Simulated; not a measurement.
# MnKCs2F6, a composed functional: a self-consistent calculation at fixed positions

Program: an electronic-structure code (development build), plane waves with its own PAW datasets. The cell is a slab in vacuum. It was generated, and needn't be a real material.

## Input

Lengths are in Å, energies in eV and positions fractional. Keys for the starting density, mixing and convergence are left out.

```yaml
crystal:
  lattice:
    - [6.401828, 0.0, 0.0]
    - [-3.233458, -5.567496, 0.0]
    - [0.0, 0.0, 13.030304]
  atoms:
    - { symbol: Mn, position: [0.79647, 0.203904, 0.259378] }
    - { symbol: K, position: [0.419442, 0.53772, 0.042544] }
    - { symbol: Cs, position: [0.440949, 0.539457, 0.357085] }
    - { symbol: Cs, position: [0.123514, 0.868145, 0.151221] }
    - { symbol: F, position: [0.919892, 0.074161, 0.328263] }
    - { symbol: F, position: [0.622064, 0.334876, 0.183074] }
    - { symbol: F, position: [0.925175, 0.503184, 0.338376] }
    - { symbol: F, position: [0.680011, 0.953751, 0.150382] }
    - { symbol: F, position: [0.085016, 0.360962, 0.157362] }
    - { symbol: F, position: [0.49041, 0.055375, 0.328674] }
kpoints:
  mp_grid: { grid: [3, 3, 1], shift: [0.0, 0.0, 0.0] }
magnetization:
  spin_polarized: false
scf:
  occupations: { method: fermi_dirac }
  lower_state_search: "off"
hamiltonian:
  pseudopotentials: { kind: paw }
  xc: { exchange: r2scan, correlation: pbesol }
basis:
  ecutwfc: 500
```

## Result

- Free energy: -21721.1875 eV per cell, -2172.1188 eV per atom (its zero depends on the PAW datasets)
- Energy extrapolated to zero smearing: -21721.0205 eV per cell
- Valence electrons: 84
- k-points at the start of the run: 5
- Spin: not polarised

Electrons near each atom are the smooth valence density's integral over a sphere (radii in Å: Mn 1.40, K 1.40, Cs 1.40, F 0.96). The spheres may overlap, only waves up to 11 Å⁻¹ are summed, and the values aren't ionic charges.

| Atom | Electrons |
|---|---|
| Mn 1 | 15.63 |
| K 2 | 7.84 |
| Cs 3 | 6.68 |
| Cs 4 | 6.68 |
| F 5 | 6.83 |
| F 6 | 6.74 |
| F 7 | 6.72 |
| F 8 | 6.73 |
| F 9 | 6.74 |
| F 10 | 6.73 |

Long-wave Fourier components of the smooth valence density, as its integral over the cell times exp(-iG·r), in electrons:

| h k l | d, Å | Re | Im |
|---|---|---|---|
| 0 0 1 | 13.030 | 7.32 | -66.6 |
| 0 0 2 | 6.515 | -30.5 | -2.66 |
| 0 1 0 | 5.567 | -0.82 | -18.8 |
| 1 -1 0 | 5.564 | -12.8 | 15.7 |
| 1 0 0 | 5.536 | -0.67 | 15.5 |
| 0 1 1 | 5.120 | -22.5 | -1.84 |
| 0 1 -1 | 5.120 | 16.3 | 6.33 |
| 1 -1 1 | 5.117 | 15.7 | 19.6 |
| 1 -1 -1 | 5.117 | -5.86 | -12.0 |
| 1 0 1 | 5.095 | 14.0 | -7.83 |
| 1 0 -1 | 5.095 | -20.8 | -0.83 |
| 0 0 3 | 4.343 | 6.85 | 2.48 |
| 0 1 2 | 4.233 | -8.83 | 18.9 |
| 0 1 -2 | 4.233 | -12.0 | 18.8 |

This state isn't known to be the ground state.
